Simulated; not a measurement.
# S4Ge2, PBE0: a self-consistent calculation at fixed positions

Program: an electronic-structure code (development build), plane waves with its own PAW datasets. The cell is a known structure type with other elements put in, then strained and with its atoms displaced. It was generated, and needn't be a real material.

## Input

Lengths are in Å, energies in eV and positions fractional. Keys for the starting density, mixing and convergence are left out.

```yaml
crystal:
  lattice:
    - [0.000567, 0.023734, 5.75501]
    - [4.959252, -2.887531, 2.8661]
    - [5.011142, 2.97752, -2.865125]
  atoms:
    - { symbol: S, position: [0.194202, 0.904047, 0.308209] }
    - { symbol: S, position: [0.806314, 0.10079, 0.679987] }
    - { symbol: S, position: [0.297471, 0.320292, 0.903264] }
    - { symbol: S, position: [0.708406, 0.648501, 0.06964] }
    - { symbol: Ge, position: [0.25431, 0.987982, 0.000561] }
    - { symbol: Ge, position: [0.722373, 0.008378, 0.004981] }
kpoints:
  mp_grid: { grid: [3, 2, 2], shift: [0, 0, 0] }
magnetization:
  spin_polarized: false
scf:
  occupations: { method: fermi_dirac, width: 0.0392 }
hamiltonian:
  pseudopotentials: { kind: paw }
  xc: pbe0
basis:
  ecutwfc: 420
```

## Result

The hybrid ran on the mesh above. Its free energy and density were then corrected to a 4×4×4 mesh, by adding the change that a PBE run showed between the two meshes.

- Free energy: -12204.1397 eV per cell, -2034.0233 eV per atom (its zero depends on the PAW datasets)
- Valence electrons: 52
- k-points at the start of the run: 8
- Spin: not polarised

Electrons near each atom are the smooth valence density's integral over a sphere (radii in Å: S 1.32, Ge 1.40). The spheres may overlap, only waves up to 11 Å⁻¹ are summed, and the values aren't ionic charges.

| Atom | Electrons |
|---|---|
| S 1 | 5.42 |
| S 2 | 5.40 |
| S 3 | 5.53 |
| S 4 | 5.27 |
| Ge 5 | 13.48 |
| Ge 6 | 13.48 |

Long-wave Fourier components of the smooth valence density, as its integral over the cell times exp(-iG·r), in electrons:

| h k l | d, Å | Re | Im |
|---|---|---|---|
| 0 0 1 | 5.110 | 27.9 | 0.15 |
| 0 1 0 | 5.030 | 26.3 | -0.28 |
| 0 1 1 | 4.985 | 25.3 | -0.01 |
| 1 1 0 | 4.984 | 0.52 | -0.70 |
| 1 0 -1 | 4.984 | -2.50 | 0.18 |
| 1 0 0 | 4.132 | -1.67 | -0.12 |
| 1 1 -1 | 4.099 | -1.35 | -0.19 |
| 1 1 1 | 3.201 | -10.8 | -0.97 |
| 1 0 -2 | 3.185 | -13.3 | 1.14 |
| 1 -1 -1 | 3.162 | 7.60 | -1.55 |
| 1 2 0 | 3.147 | 11.7 | 0.85 |
| 0 1 -1 | 2.944 | 10.7 | 0.64 |
| 0 1 2 | 2.916 | 16.2 | -0.14 |
| 1 2 1 | 2.878 | 2.44 | 0.93 |

This state isn't known to be the ground state.
